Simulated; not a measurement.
# Hg2O6Sn2, a composed functional: a self-consistent calculation at fixed positions

Program: an electronic-structure code (development build), plane waves with its own PAW datasets. The cell is a known structure type with other elements put in, then strained and with its atoms displaced. It was generated, and needn't be a real material.

## Input

Lengths are in Å, energies in eV and positions fractional. Keys for the starting density, mixing and convergence are left out.

```yaml
crystal:
  lattice:
    - [2.941609, 4.643565, 0.036075]
    - [-2.823763, 4.575527, -0.001468]
    - [-0.008101, -3.056436, 4.656161]
  atoms:
    - { symbol: Hg, position: [0.99243, 0.040614, 0.032277] }
    - { symbol: Hg, position: [0.45675, 0.521808, 0.484161] }
    - { symbol: O, position: [0.479822, 0.421693, 0.884976] }
    - { symbol: O, position: [0.9546, 0.498305, 0.894009] }
    - { symbol: O, position: [0.435156, 0.945132, 0.866792] }
    - { symbol: O, position: [0.41985, 0.962945, 0.37049] }
    - { symbol: O, position: [0.928658, 0.986266, 0.375925] }
    - { symbol: O, position: [0.955171, 0.447992, 0.359512] }
    - { symbol: Sn, position: [0.182093, 0.2718, 0.674563] }
    - { symbol: Sn, position: [0.674203, 0.708567, 0.113426] }
kpoints:
  mp_grid: { grid: [4, 4, 4], shift: [0.5, 0.0, 0.5] }
magnetization:
  spin_polarized: false
scf:
  occupations: { method: fermi_dirac }
  lower_state_search: "off"
hamiltonian:
  pseudopotentials: { kind: paw }
  xc: { exchange: { rpbe: 0.8, slater: 0.2 }, correlation: lyp }
basis:
  ecutwfc: 420
```

## Result

- Free energy: -42823.6513 eV per cell, -4282.3651 eV per atom (its zero depends on the PAW datasets)
- Energy extrapolated to zero smearing: -42823.6311 eV per cell
- Valence electrons: 104
- k-points at the start of the run: 32
- Spin: not polarised

Electrons near each atom are the smooth valence density's integral over a sphere (radii in Å: Hg 1.40, O 0.95, Sn 1.40). The spheres may overlap, only waves up to 11 Å⁻¹ are summed, and the values aren't ionic charges.

| Atom | Electrons |
|---|---|
| Hg 1 | 18.60 |
| Hg 2 | 18.38 |
| O 3 | 5.95 |
| O 4 | 5.87 |
| O 5 | 5.76 |
| O 6 | 5.68 |
| O 7 | 5.70 |
| O 8 | 5.79 |
| Sn 9 | 13.49 |
| Sn 10 | 13.21 |

Long-wave Fourier components of the smooth valence density, as its integral over the cell times exp(-iG·r), in electrons:

| h k l | d, Å | Re | Im |
|---|---|---|---|
| 1 0 0 | 4.682 | 0.30 | -3.82 |
| 0 0 1 | 4.667 | 3.85 | -3.32 |
| 0 1 0 | 4.559 | -4.00 | -2.88 |
| 1 1 -1 | 4.368 | 0.90 | 0.53 |
| 1 0 -1 | 4.009 | 2.07 | 16.6 |
| 0 1 -1 | 3.991 | 4.93 | 12.1 |
| 1 1 0 | 3.862 | 4.73 | -16.0 |
| 1 -1 0 | 2.882 | 27.7 | 11.8 |
| 1 0 1 | 2.877 | 25.9 | 8.26 |
| 0 1 1 | 2.825 | 26.4 | -2.10 |
| 1 1 -2 | 2.778 | 29.3 | -1.78 |
| 2 1 -1 | 2.739 | 28.4 | 7.40 |
| 1 2 -1 | 2.684 | 28.2 | -8.45 |
| 1 -1 1 | 2.466 | 3.15 | -5.80 |

This state isn't known to be the ground state.
